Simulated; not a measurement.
# RbF3Co, r2SCAN: a self-consistent calculation at fixed positions

Program: an electronic-structure code (development build), plane waves with its own PAW datasets. The cell is a known structure type with other elements put in, then strained and with its atoms displaced. It was generated, and needn't be a real material.

## Input

Lengths are in Å, energies in eV and positions fractional. Keys for the starting density, mixing and convergence are left out.

```yaml
crystal:
  lattice:
    - [4.047781, -0.015915, -0.010214]
    - [-0.015915, 4.118681, 0.021257]
    - [-0.010214, 0.021257, 4.074251]
  atoms:
    - { symbol: Rb, position: [0.981367, 0.983388, 0.005975] }
    - { symbol: F, position: [0.966707, 0.543986, 0.464401] }
    - { symbol: F, position: [0.507708, 0.040068, 0.473993] }
    - { symbol: F, position: [0.491543, 0.525501, 0.996306] }
    - { symbol: Co, position: [0.500699, 0.528086, 0.574651] }
kpoints:
  mp_grid: { grid: [5, 5, 5], shift: [0.5, 0.0, 0.5] }
magnetization:
  spin_polarized: true
scf:
  occupations: { method: fermi_dirac }
hamiltonian:
  pseudopotentials: { kind: paw }
  xc: r2scan
basis:
  ecutwfc: 500
```

## Result

- Free energy: -10842.2155 eV per cell, -2168.4431 eV per atom (its zero depends on the PAW datasets)
- Energy extrapolated to zero smearing: -10842.2153 eV per cell
- Valence electrons: 47
- k-points at the start of the run: 63
- Spin: collinear
- Total spin moment of the cell: about 3.0 μB

Electrons near each atom are the smooth valence density's integral over a sphere (radii in Å: Rb 1.40, F 0.96, Co 1.39). The spheres may overlap, only waves up to 11 Å⁻¹ are summed, and the values aren't ionic charges. The spin moments are the program's own, from other spheres that don't overlap.

| Atom | Electrons | Spin moment, μB |
|---|---|---|
| Rb 1 | 7.52 | 0.00 |
| F 2 | 6.76 | 0.07 |
| F 3 | 6.75 | 0.07 |
| F 4 | 6.83 | 0.09 |
| Co 5 | 16.91 | 2.38 |

Long-wave Fourier components of the smooth valence density, as its integral over the cell times exp(-iG·r), in electrons:

| h k l | d, Å | Re | Im |
|---|---|---|---|
| 0 1 0 | 4.118 | -14.1 | 4.20 |
| 0 0 1 | 4.074 | -12.8 | 3.86 |
| 1 0 0 | 4.048 | -14.6 | 1.99 |
| 0 1 1 | 2.912 | 8.37 | -6.18 |
| 1 -1 0 | 2.898 | 11.2 | -0.34 |
| 0 1 -1 | 2.881 | 10.1 | 4.67 |
| 1 0 -1 | 2.879 | 9.26 | 4.86 |
| 1 1 0 | 2.876 | 10.6 | 0.06 |
| 1 0 1 | 2.864 | 9.82 | -7.32 |
| 1 -1 -1 | 2.374 | 8.03 | -4.12 |
| 1 1 1 | 2.353 | 8.09 | 6.83 |
| 1 -1 1 | 2.349 | 4.89 | 9.00 |
| 1 1 -1 | 2.345 | 5.62 | -6.47 |
| 0 2 0 | 2.059 | 22.2 | -8.47 |

This state isn't known to be the ground state.
